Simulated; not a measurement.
# Pd2Sn2, PBE: a self-consistent calculation at fixed positions

Program: an electronic-structure code (development build), plane waves with its own PAW datasets. The cell matches entry 9008908 of the Crystallography Open Database, at 1.011 times its volume per atom.

## Input

Lengths are in Å, energies in eV and positions fractional. Keys for the starting density, mixing and convergence are left out.

```yaml
crystal:
  lattice:
    - [4.393471, 0.0, 0.0]
    - [-2.196735, 3.804858, 0.0]
    - [0.0, 0.0, 5.646884]
  atoms:
    - { symbol: Pd, position: [0.0, 0.0, 0.0] }
    - { symbol: Pd, position: [0.0, 0.0, 0.5] }
    - { symbol: Sn, position: [0.33333, 0.66667, 0.25] }
    - { symbol: Sn, position: [0.66666, 0.33333, 0.75] }
kpoints:
  mp_grid: { grid: [5, 5, 3], shift: [0.0, 0.0, 0.0] }
magnetization:
  spin_polarized: false
scf:
  occupations: { method: fermi_dirac }
  lower_state_search: "off"
hamiltonian:
  pseudopotentials: { kind: paw }
  xc: pbe
basis:
  ecutwfc: 420
```

## Result

- Free energy: -25995.7767 eV per cell, -6498.9442 eV per atom (its zero depends on the PAW datasets)
- Energy extrapolated to zero smearing: -25995.7500 eV per cell
- Valence electrons: 64
- k-points at the start of the run: 10
- Spin: not polarised

Electrons near each atom are the smooth valence density's integral over a sphere (radii in Å: Pd 1.40, Sn 1.40). The spheres may overlap, only waves up to 11 Å⁻¹ are summed, and the values aren't ionic charges.

| Atom | Electrons |
|---|---|
| Pd 1 | 17.22 |
| Pd 2 | 17.22 |
| Sn 3 | 12.10 |
| Sn 4 | 12.10 |

Long-wave Fourier components of the smooth valence density, as the integral over the cell of the density times exp(-iG·r), in electrons:

| h k l | d, Å | Re | Im |
|---|---|---|---|
| 0 1 0 | 3.805 | 17.6 | 0.00 |
| 1 0 0 | 3.805 | 17.6 | 0.00 |
| 1 -1 0 | 3.805 | 17.6 | 0.00 |
| 0 1 1 | 3.155 | 14.6 | 0.00 |
| 0 1 -1 | 3.155 | -14.6 | 0.00 |
| 1 0 1 | 3.155 | -14.6 | 0.00 |
| 1 0 -1 | 3.155 | 14.6 | 0.00 |
| 1 -1 1 | 3.155 | 14.6 | 0.00 |
| 1 -1 -1 | 3.155 | -14.6 | 0.00 |
| 0 0 2 | 2.823 | 6.71 | 0.00 |
| 0 1 2 | 2.267 | 23.7 | 0.00 |
| 0 1 -2 | 2.267 | 23.7 | 0.00 |
| 1 0 2 | 2.267 | 23.7 | 0.00 |
| 1 0 -2 | 2.267 | 23.7 | 0.00 |

This state isn't known to be the ground state.
